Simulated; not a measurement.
# Si2Ho, PBE with spin-orbit coupling: a self-consistent calculation at fixed positions

Program: an electronic-structure code (development build), plane waves with its own PAW datasets. The cell is a known structure type with other elements put in, at an estimated volume. It was generated, and needn't be a real material.

## Input

Lengths are in Å, energies in eV and positions fractional. Keys for the starting density, mixing and convergence are left out.

```yaml
crystal:
  lattice:
    - [2.13255, 3.693685, 0.0]
    - [-2.13255, 3.693685, 0.0]
    - [0.0, 0.0, 3.076058]
  atoms:
    - { symbol: Si, position: [0.3333, 0.3334, 0.5] }
    - { symbol: Si, position: [0.6666, 0.6667, 0.5] }
    - { symbol: Ho, position: [0.0, 0.0, 0.0], spin: 4, spin_axis: [0.0, 0.0, 1.0] }
kpoints:
  mp_grid: { grid: [5, 5, 6], shift: [0.0, 0.0, 0.0] }
magnetization:
  noncollinear: true
  spin_orbit: true
scf:
  occupations: { method: fermi_dirac }
hamiltonian:
  pseudopotentials: { kind: paw_fr }
  xc: pbe
basis:
  ecutwfc: 420
```

## Result

- Free energy: -12604.9315 eV per cell, -4201.6438 eV per atom (its zero depends on the PAW datasets)
- Energy extrapolated to zero smearing: -12604.8827 eV per cell
- Valence electrons: 29
- k-points at the start of the run: 60
- Spin: spinor wavefunctions
- Total spin moment of the cell: about (0.0, 0.0, 3.2) μB

Electrons near each atom are the smooth valence density's integral over a sphere (radii in Å: Si 1.40, Ho 1.40). The spheres may overlap, only waves up to 11 Å⁻¹ are summed, and the values aren't ionic charges. The spin moments are the program's own, under a smooth weight round each atom that overlaps its neighbours', so an atom can show some of a neighbour's spin and they needn't add up to the total.

| Atom | Electrons | Spin moment (x, y, z), μB |
|---|---|---|
| Si 1 | 3.59 | 0.00, 0.00, -0.03 |
| Si 2 | 3.59 | 0.00, 0.00, -0.03 |
| Ho 3 | 19.25 | 0.00, 0.00, 3.22 |

Long-wave Fourier components of the smooth valence density, as its integral over the cell times exp(-iG·r), in electrons:

| h k l | d, Å | Re | Im |
|---|---|---|---|
| 1 1 0 | 3.694 | 13.7 | 0.00 |
| 0 1 0 | 3.694 | 13.7 | 0.00 |
| 1 0 0 | 3.694 | 13.7 | 0.00 |
| 0 0 1 | 3.076 | 11.4 | 0.00 |
| 1 1 1 | 2.364 | 11.5 | 0.00 |
| 1 1 -1 | 2.364 | 11.5 | 0.00 |
| 0 1 1 | 2.364 | 11.5 | 0.00 |
| 0 1 -1 | 2.364 | 11.5 | 0.00 |
| 1 0 1 | 2.364 | 11.5 | 0.00 |
| 1 0 -1 | 2.364 | 11.5 | 0.00 |
| 1 2 0 | 2.133 | 10.3 | 0.00 |
| 2 1 0 | 2.133 | 10.3 | 0.00 |
| 1 -1 0 | 2.133 | 10.3 | 0.00 |
| 2 2 0 | 1.847 | 8.52 | 0.00 |

This state isn't known to be the ground state. An open f shell has many self-consistent states, and a run often ends in a higher one.
